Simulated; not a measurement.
# S8Tl4Au2P2, r2SCAN: a self-consistent calculation at fixed positions

Program: an electronic-structure code (development build), plane waves with its own PAW datasets. The cell is strained, with displaced atoms. It was generated, and needn't be a real material.

## Input

Lengths are in Å, energies in eV and positions fractional. Keys for the starting density, mixing and convergence are left out.

```yaml
crystal:
  lattice:
    - [6.299529, 0.001558, 0.009181]
    - [0.001609, 6.519733, -0.006055]
    - [-0.587421, -0.008476, 8.975223]
  atoms:
    - { symbol: S, position: [0.880371, 0.51508, 0.228899] }
    - { symbol: S, position: [0.123444, 0.99046, 0.767343] }
    - { symbol: S, position: [0.132342, 0.510056, 0.772635] }
    - { symbol: S, position: [0.886003, 0.021473, 0.23784] }
    - { symbol: Tl, position: [0.446216, 0.255789, 0.167492] }
    - { symbol: Tl, position: [0.56308, 0.746874, 0.848625] }
    - { symbol: S, position: [0.305155, 0.237114, 0.512727] }
    - { symbol: S, position: [0.700517, 0.744868, 0.491826] }
    - { symbol: Au, position: [0.000603, 0.510936, 0.998175] }
    - { symbol: Au, position: [0.99257, 0.996701, 0.999] }
    - { symbol: P, position: [0.300758, 0.258545, 0.732751] }
    - { symbol: P, position: [0.722046, 0.752388, 0.270887] }
    - { symbol: Tl, position: [0.783971, 0.257278, 0.541458] }
    - { symbol: Tl, position: [0.19463, 0.747969, 0.451458] }
    - { symbol: S, position: [0.567674, 0.255735, 0.848546] }
    - { symbol: S, position: [0.450961, 0.749007, 0.162554] }
kpoints:
  mp_grid: { grid: [3, 3, 2], shift: [0.5, 0.0, 0.0] }
magnetization:
  spin_polarized: false
scf:
  occupations: { method: cold, width: 0.0314 }
  lower_state_search: "off"
hamiltonian:
  pseudopotentials: { kind: paw }
  xc: r2scan
basis:
  ecutwfc: 500
```

## Result

- Free energy: -80932.0346 eV per cell, -5058.2522 eV per atom (its zero depends on the PAW datasets)
- Energy extrapolated to zero smearing: -80932.0346 eV per cell
- Valence electrons: 148
- k-points at the start of the run: 10
- Spin: not polarised

Electrons near each atom are the smooth valence density's integral over a sphere (radii in Å: S 1.32, Tl 1.40, Au 1.40, P 1.39). The spheres may overlap, only waves up to 11 Å⁻¹ are summed, and the values aren't ionic charges.

| Atom | Electrons |
|---|---|
| S 1 | 5.83 |
| S 2 | 5.54 |
| S 3 | 5.70 |
| S 4 | 5.58 |
| Tl 5 | 11.16 |
| Tl 6 | 11.17 |
| S 7 | 5.52 |
| S 8 | 5.50 |
| Au 9 | 18.04 |
| Au 10 | 17.98 |
| P 11 | 5.93 |
| P 12 | 6.19 |
| Tl 13 | 11.18 |
| Tl 14 | 11.19 |
| S 15 | 5.59 |
| S 16 | 5.62 |

Long-wave Fourier components of the smooth valence density, as the integral over the cell of the density times exp(-iG·r), in electrons:

| h k l | d, Å | Re | Im |
|---|---|---|---|
| 0 0 1 | 8.976 | 22.2 | -0.88 |
| 0 1 0 | 6.520 | -1.32 | 2.02 |
| 1 0 0 | 6.287 | 19.1 | 1.97 |
| 1 0 -1 | 5.311 | 10.8 | 0.98 |
| 0 1 -1 | 5.280 | -3.33 | 2.41 |
| 0 1 1 | 5.270 | 2.55 | 1.86 |
| 1 0 1 | 5.001 | 21.2 | 0.71 |
| 1 1 0 | 4.526 | 1.94 | 3.56 |
| 1 -1 0 | 4.525 | -0.34 | -3.12 |
| 0 0 2 | 4.488 | 21.5 | 2.53 |
| 1 1 -1 | 4.121 | -17.7 | 0.95 |
| 1 -1 -1 | 4.115 | 18.4 | 1.80 |
| 1 -1 1 | 3.970 | 3.25 | 1.63 |
| 1 1 1 | 3.967 | -2.57 | 0.92 |

This state isn't known to be the ground state.
